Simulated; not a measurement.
# Ge2Lu2Au2Rh4As2, PBE: a self-consistent calculation at fixed positions

Program: an electronic-structure code (development build), plane waves with its own PAW datasets. The cell is a stack of two films. It was generated, and needn't be a real material.

## Input

Lengths are in Å, energies in eV and positions fractional. Keys for the starting density, mixing and convergence are left out.

```yaml
crystal:
  lattice:
    - [3.920662, -0.064756, 0.020681]
    - [-1.011641, -3.682304, 0.016823]
    - [0.07398, -0.086756, 13.730686]
  atoms:
    - { symbol: Ge, position: [0.365752, 0.037165, 0.222226] }
    - { symbol: Ge, position: [0.019829, 0.373669, 0.493723] }
    - { symbol: Lu, position: [0.702706, 0.699925, 0.063306] }
    - { symbol: Lu, position: [0.681838, 0.699472, 0.34184] }
    - { symbol: Au, position: [0.36272, 0.048288, 0.445222] }
    - { symbol: Au, position: [0.034398, 0.366036, 0.173408] }
    - { symbol: Rh, position: [0.161733, 0.636642, 0.922074] }
    - { symbol: Rh, position: [0.640715, 0.140397, 0.927523] }
    - { symbol: Rh, position: [0.646713, 0.652952, 0.831504] }
    - { symbol: Rh, position: [0.149615, 0.125307, 0.633695] }
    - { symbol: As, position: [0.664465, 0.638878, 0.674876] }
    - { symbol: As, position: [0.15677, 0.142011, 0.791038] }
kpoints:
  mp_grid: { grid: [5, 5, 2], shift: [0.5, 0.5, 0.0] }
magnetization:
  spin_polarized: false
scf:
  occupations: { method: fermi_dirac, width: 0.0273 }
  lower_state_search: "off"
hamiltonian:
  pseudopotentials: { kind: paw }
  xc: pbe
basis:
  ecutwfc: 420
```

## Result

- Free energy: -99670.9276 eV per cell, -8305.9106 eV per atom (its zero depends on the PAW datasets)
- Energy extrapolated to zero smearing: -99670.9164 eV per cell
- Valence electrons: 214
- k-points at the start of the run: 26
- Spin: not polarised

Electrons near each atom are the smooth valence density's integral over a sphere (radii in Å: Ge 1.40, Lu 1.40, Au 1.40, Rh 1.40, As 1.40). The spheres may overlap, only waves up to 11 Å⁻¹ are summed, and the values aren't ionic charges.

| Atom | Electrons |
|---|---|
| Ge 1 | 13.67 |
| Ge 2 | 13.66 |
| Lu 3 | 23.25 |
| Lu 4 | 23.18 |
| Au 5 | 18.41 |
| Au 6 | 18.38 |
| Rh 7 | 17.04 |
| Rh 8 | 17.04 |
| Rh 9 | 17.48 |
| Rh 10 | 16.78 |
| As 11 | 14.50 |
| As 12 | 14.73 |

Long-wave Fourier components of the smooth valence density, as its integral over the cell times exp(-iG·r), in electrons:

| h k l | d, Å | Re | Im |
|---|---|---|---|
| 0 0 1 | 13.729 | 12.7 | 2.51 |
| 0 0 2 | 6.865 | -0.58 | 16.5 |
| 0 0 3 | 4.577 | -6.81 | -1.01 |
| 1 0 0 | 3.797 | -6.72 | 12.3 |
| 0 1 0 | 3.698 | -3.71 | 13.0 |
| 1 0 1 | 3.673 | 3.82 | 25.8 |
| 1 0 -1 | 3.647 | -11.4 | 13.5 |
| 0 1 1 | 3.582 | -5.91 | 18.5 |
| 0 1 -1 | 3.560 | -20.6 | 16.0 |
| 0 0 4 | 3.432 | -18.8 | 16.6 |
| 1 0 2 | 3.342 | -3.37 | -17.7 |
| 1 0 -2 | 3.304 | 7.86 | 25.7 |
| 0 1 2 | 3.272 | -17.7 | 4.38 |
| 0 1 -2 | 3.240 | 11.6 | -3.73 |

This state isn't known to be the ground state.
